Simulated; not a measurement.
# Al2LuIn2, r2SCAN: a self-consistent calculation at fixed positions

Program: an electronic-structure code (development build), plane waves with its own PAW datasets. The cell is a known structure type with other elements put in, then strained and with its atoms displaced. It was generated, and needn't be a real material.

## Input

Lengths are in Å, energies in eV and positions fractional. Keys for the starting density, mixing and convergence are left out.

```yaml
crystal:
  lattice:
    - [4.48012, 0.044719, -0.124183]
    - [-2.201332, 3.61573, 0.117595]
    - [-0.197469, 0.101912, 6.942538]
  atoms:
    - { symbol: Al, position: [0.422269, 0.723164, 0.661237] }
    - { symbol: Al, position: [0.731771, 0.435274, 0.314577] }
    - { symbol: Lu, position: [0.92255, 0.959886, 0.050731] }
    - { symbol: In, position: [0.211555, 0.604471, 0.216176] }
    - { symbol: In, position: [0.685292, 0.37764, 0.776016] }
kpoints:
  mp_grid: { grid: [5, 5, 3], shift: [0.0, 0.0, 0.0] }
magnetization:
  spin_polarized: false
scf:
  occupations: { method: fermi_dirac }
  lower_state_search: "off"
hamiltonian:
  pseudopotentials: { kind: paw }
  xc: r2scan
basis:
  ecutwfc: 500
```

## Result

- Free energy: -27043.9229 eV per cell, -5408.7846 eV per atom (its zero depends on the PAW datasets)
- Energy extrapolated to zero smearing: -27043.8872 eV per cell
- Valence electrons: 57
- k-points at the start of the run: 38
- Spin: not polarised

Electrons near each atom are the smooth valence density's integral over a sphere (radii in Å: Al 1.40, Lu 1.40, In 1.40). The spheres may overlap, only waves up to 11 Å⁻¹ are summed, and the values aren't ionic charges.

| Atom | Electrons |
|---|---|
| Al 1 | 2.04 |
| Al 2 | 2.57 |
| Lu 3 | 23.14 |
| In 4 | 12.12 |
| In 5 | 11.77 |

Long-wave Fourier components of the smooth valence density, as its integral over the cell times exp(-iG·r), in electrons:

| h k l | d, Å | Re | Im |
|---|---|---|---|
| 0 0 1 | 6.932 | 24.0 | -7.25 |
| 1 0 0 | 3.848 | 14.8 | 9.25 |
| 1 -1 0 | 3.774 | 7.91 | 1.62 |
| 0 1 0 | 3.636 | 4.06 | 4.56 |
| 0 0 2 | 3.466 | -1.96 | -12.0 |
| 1 0 -1 | 3.412 | 27.6 | 18.6 |
| 1 -1 -1 | 3.407 | 2.38 | 5.90 |
| 1 0 1 | 3.319 | 3.71 | -3.17 |
| 0 1 1 | 3.262 | 25.5 | -0.22 |
| 1 -1 1 | 3.229 | 27.3 | 1.61 |
| 0 1 -1 | 3.180 | 3.31 | 8.57 |
| 1 -1 -2 | 2.638 | 13.3 | 13.0 |
| 1 0 -2 | 2.618 | 12.8 | 15.5 |
| 0 1 2 | 2.548 | 26.6 | -4.69 |

This state isn't known to be the ground state.
